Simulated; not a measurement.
# Ge2Cl6, PBE: a self-consistent calculation at fixed positions

Program: an electronic-structure code (development build), plane waves with its own PAW datasets. The cell is a known structure type with other elements put in, then strained and with its atoms displaced. It was generated, and needn't be a real material.

## Input

Lengths are in Å, energies in eV and positions fractional. Keys for the starting density, mixing and convergence are left out.

```yaml
crystal:
  lattice:
    - [6.269534, -0.00203, 0.094288]
    - [3.136545, -5.520202, 0.01911]
    - [1.947155, -0.030868, -5.934615]
  atoms:
    - { symbol: Ge, position: [0.175099, 0.662372, 0.993059] }
    - { symbol: Ge, position: [0.831735, 0.336768, 0.995552] }
    - { symbol: Cl, position: [0.235631, 0.002246, 0.755] }
    - { symbol: Cl, position: [0.769792, 0.009592, 0.243883] }
    - { symbol: Cl, position: [0.93325, 0.64672, 0.745218] }
    - { symbol: Cl, position: [0.421229, 0.644349, 0.249852] }
    - { symbol: Cl, position: [0.073879, 0.340993, 0.236669] }
    - { symbol: Cl, position: [0.575311, 0.348925, 0.751731] }
kpoints:
  mp_grid: { grid: [4, 3, 3], shift: [0.0, 0.5, 0.5] }
magnetization:
  spin_polarized: false
scf:
  occupations: { method: methfessel_paxton, width: 0.0777 }
  lower_state_search: "off"
hamiltonian:
  pseudopotentials: { kind: paw }
  xc: pbe
basis:
  ecutwfc: 420
```

## Result

- Free energy: -15072.0095 eV per cell, -1884.0012 eV per atom (its zero depends on the PAW datasets)
- Energy extrapolated to zero smearing: -15072.0094 eV per cell
- Valence electrons: 70
- k-points at the start of the run: 19
- Spin: not polarised

Electrons near each atom are the smooth valence density's integral over a sphere (radii in Å: Ge 1.40, Cl 1.28). The spheres may overlap, only waves up to 11 Å⁻¹ are summed, and the values aren't ionic charges.

| Atom | Electrons |
|---|---|
| Ge 1 | 12.56 |
| Ge 2 | 12.57 |
| Cl 3 | 6.13 |
| Cl 4 | 6.13 |
| Cl 5 | 6.15 |
| Cl 6 | 6.15 |
| Cl 7 | 6.15 |
| Cl 8 | 6.15 |

Long-wave Fourier components of the smooth valence density, as its integral over the cell times exp(-iG·r), in electrons:

| h k l | d, Å | Re | Im |
|---|---|---|---|
| 0 0 1 | 5.963 | 25.3 | 0.87 |
| 0 1 0 | 5.519 | -14.4 | -0.84 |
| 1 0 0 | 5.268 | 12.6 | -0.61 |
| 1 1 0 | 5.257 | 13.8 | -0.13 |
| 1 1 1 | 4.596 | 11.9 | -0.83 |
| 1 0 1 | 4.574 | 12.2 | -0.17 |
| 0 1 1 | 4.071 | -11.7 | -1.05 |
| 0 1 -1 | 4.030 | -10.6 | 0.04 |
| 1 0 -1 | 3.524 | 8.83 | -0.66 |
| 1 1 -1 | 3.507 | 9.79 | -0.06 |
| 1 -1 0 | 3.138 | -18.9 | 0.54 |
| 1 2 0 | 3.131 | -19.1 | 0.16 |
| 2 1 1 | 3.066 | 19.5 | -0.24 |
| 2 1 0 | 2.993 | -1.50 | -0.55 |

This state isn't known to be the ground state.
